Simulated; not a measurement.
# Se4Sb2Tl2, HSE06: a self-consistent calculation at fixed positions

Program: an electronic-structure code (development build), plane waves with its own PAW datasets. The cell is strained, with displaced atoms. It was generated, and needn't be a real material.

## Input

Lengths are in Å, energies in eV and positions fractional. Keys for the starting density, mixing and convergence are left out.

```yaml
crystal:
  lattice:
    - [4.035669, 0.104821, -0.044618]
    - [0.112845, 4.414165, 0.022119]
    - [-0.128089, 0.058984, 12.293359]
  atoms:
    - { symbol: Se, position: [0.985534, 0.50542, 0.270644] }
    - { symbol: Se, position: [0.499367, 0.535148, 0.765631] }
    - { symbol: Se, position: [0.983979, 0.47725, 0.72069] }
    - { symbol: Se, position: [0.460284, 0.508678, 0.219293] }
    - { symbol: Sb, position: [0.998338, 0.970263, 0.006578] }
    - { symbol: Sb, position: [0.488743, 0.982265, 0.488808] }
    - { symbol: Tl, position: [0.52282, 0.515947, 0.011401] }
    - { symbol: Tl, position: [0.986127, 0.4815, 0.494001] }
kpoints:
  mp_grid: { grid: [3, 3, 1], shift: [0, 0, 0] }
magnetization:
  spin_polarized: false
scf:
  occupations: { method: fermi_dirac }
hamiltonian:
  pseudopotentials: { kind: paw }
  xc: hse06
basis:
  ecutwfc: 420
```

## Result

The hybrid ran on the mesh above. Its free energy and density were then corrected to a 5×4×2 mesh, by adding the change that a PBE run showed between the two meshes.

- Free energy: -57746.3311 eV per cell, -7218.2914 eV per atom (its zero depends on the PAW datasets)
- Valence electrons: 120
- k-points at the start of the run: 5
- Spin: not polarised

Electrons near each atom are the smooth valence density's integral over a sphere (radii in Å: Se 1.40, Sb 1.40, Tl 1.40). The spheres may overlap, only waves up to 11 Å⁻¹ are summed, and the values aren't ionic charges.

| Atom | Electrons |
|---|---|
| Se 1 | 15.60 |
| Se 2 | 15.55 |
| Se 3 | 15.58 |
| Se 4 | 15.66 |
| Sb 5 | 13.03 |
| Sb 6 | 13.00 |
| Tl 7 | 11.39 |
| Tl 8 | 11.35 |

Long-wave Fourier components of the smooth valence density, as its integral over the cell times exp(-iG·r), in electrons:

| h k l | d, Å | Re | Im |
|---|---|---|---|
| 0 0 1 | 12.291 | -0.35 | -2.87 |
| 0 0 2 | 6.145 | -7.31 | -4.05 |
| 0 1 0 | 4.410 | -47.8 | 5.39 |
| 0 1 1 | 4.165 | 0.51 | 3.57 |
| 0 1 -1 | 4.136 | -0.13 | 3.38 |
| 0 0 3 | 4.097 | 0.85 | -7.12 |
| 1 0 0 | 4.031 | 0.37 | 0.63 |
| 1 0 -1 | 3.855 | -0.39 | 0.46 |
| 1 0 1 | 3.806 | -6.34 | 0.26 |
| 0 1 2 | 3.601 | 48.0 | 5.44 |
| 0 1 -2 | 3.565 | 49.4 | -3.66 |
| 1 0 -2 | 3.405 | 0.78 | 1.51 |
| 1 0 2 | 3.337 | -0.65 | 2.06 |
| 0 0 4 | 3.073 | 66.8 | 5.46 |

This state isn't known to be the ground state.
